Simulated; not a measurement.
# Ag2O2S2La2, r2SCAN with spin-orbit coupling: a self-consistent calculation at fixed positions

Program: an electronic-structure code (development build), plane waves with its own PAW datasets. The cell matches entry 2105344 of the Crystallography Open Database, at 1.034 times its volume per atom.

## Input

Lengths are in Å, energies in eV and positions fractional. Keys for the starting density, mixing and convergence are left out.

```yaml
crystal:
  lattice:
    - [4.095397, 0.0, 0.0]
    - [0.0, 4.095397, 0.0]
    - [0.0, 0.0, 9.140319]
  atoms:
    - { symbol: Ag, position: [0.75, 0.25, 0.5] }
    - { symbol: Ag, position: [0.25, 0.75, 0.5] }
    - { symbol: O, position: [0.75, 0.25, 0.0] }
    - { symbol: O, position: [0.25, 0.75, 0.0] }
    - { symbol: S, position: [0.25, 0.25, 0.6929] }
    - { symbol: S, position: [0.75, 0.75, 0.3071] }
    - { symbol: La, position: [0.25, 0.25, 0.1356] }
    - { symbol: La, position: [0.75, 0.75, 0.8644] }
kpoints:
  mp_grid: { grid: [5, 5, 2], shift: [0.0, 0.0, 0.0] }
magnetization:
  noncollinear: true
  spin_orbit: true
scf:
  occupations: { method: gaussian, width: 0.1506 }
hamiltonian:
  pseudopotentials: { kind: paw_fr }
  xc: r2scan
basis:
  ecutwfc: 500
```

## Result

- Free energy: -30654.5909 eV per cell, -3831.8239 eV per atom (its zero depends on the PAW datasets)
- Energy extrapolated to zero smearing: -30654.5909 eV per cell
- Valence electrons: 84
- k-points at the start of the run: 12
- Spin: spinor wavefunctions, with every site's spin moment under 0.01 μB

Electrons near each atom are the smooth valence density's integral over a sphere (radii in Å: Ag 1.40, O 0.95, S 1.32, La 1.40). The spheres may overlap, only waves up to 11 Å⁻¹ are summed, and the values aren't ionic charges.

| Atom | Electrons |
|---|---|
| Ag 1 | 18.05 |
| Ag 2 | 18.05 |
| O 3 | 5.74 |
| O 4 | 5.74 |
| S 5 | 5.32 |
| S 6 | 5.32 |
| La 7 | 8.20 |
| La 8 | 8.20 |

Long-wave Fourier components of the smooth valence density, as its integral over the cell times exp(-iG·r), in electrons:

| h k l | d, Å | Re | Im |
|---|---|---|---|
| 0 0 1 | 9.140 | -15.6 | 0.00 |
| 0 0 2 | 4.570 | 34.1 | 0.00 |
| 0 1 1 | 3.737 | -1.43 | 0.00 |
| 0 1 -1 | 3.737 | 1.43 | 0.00 |
| 1 0 1 | 3.737 | -1.43 | 0.00 |
| 1 0 -1 | 3.737 | 1.43 | 0.00 |
| 0 1 2 | 3.050 | -11.8 | 0.00 |
| 0 1 -2 | 3.050 | 11.8 | 0.00 |
| 1 0 2 | 3.050 | -11.8 | 0.00 |
| 1 0 -2 | 3.050 | 11.8 | 0.00 |
| 0 0 3 | 3.047 | -18.5 | 0.00 |
| 1 1 0 | 2.896 | 21.2 | 0.00 |
| 1 -1 0 | 2.896 | -21.2 | 0.00 |
| 1 1 1 | 2.761 | -18.1 | 0.00 |

This state isn't known to be the ground state.
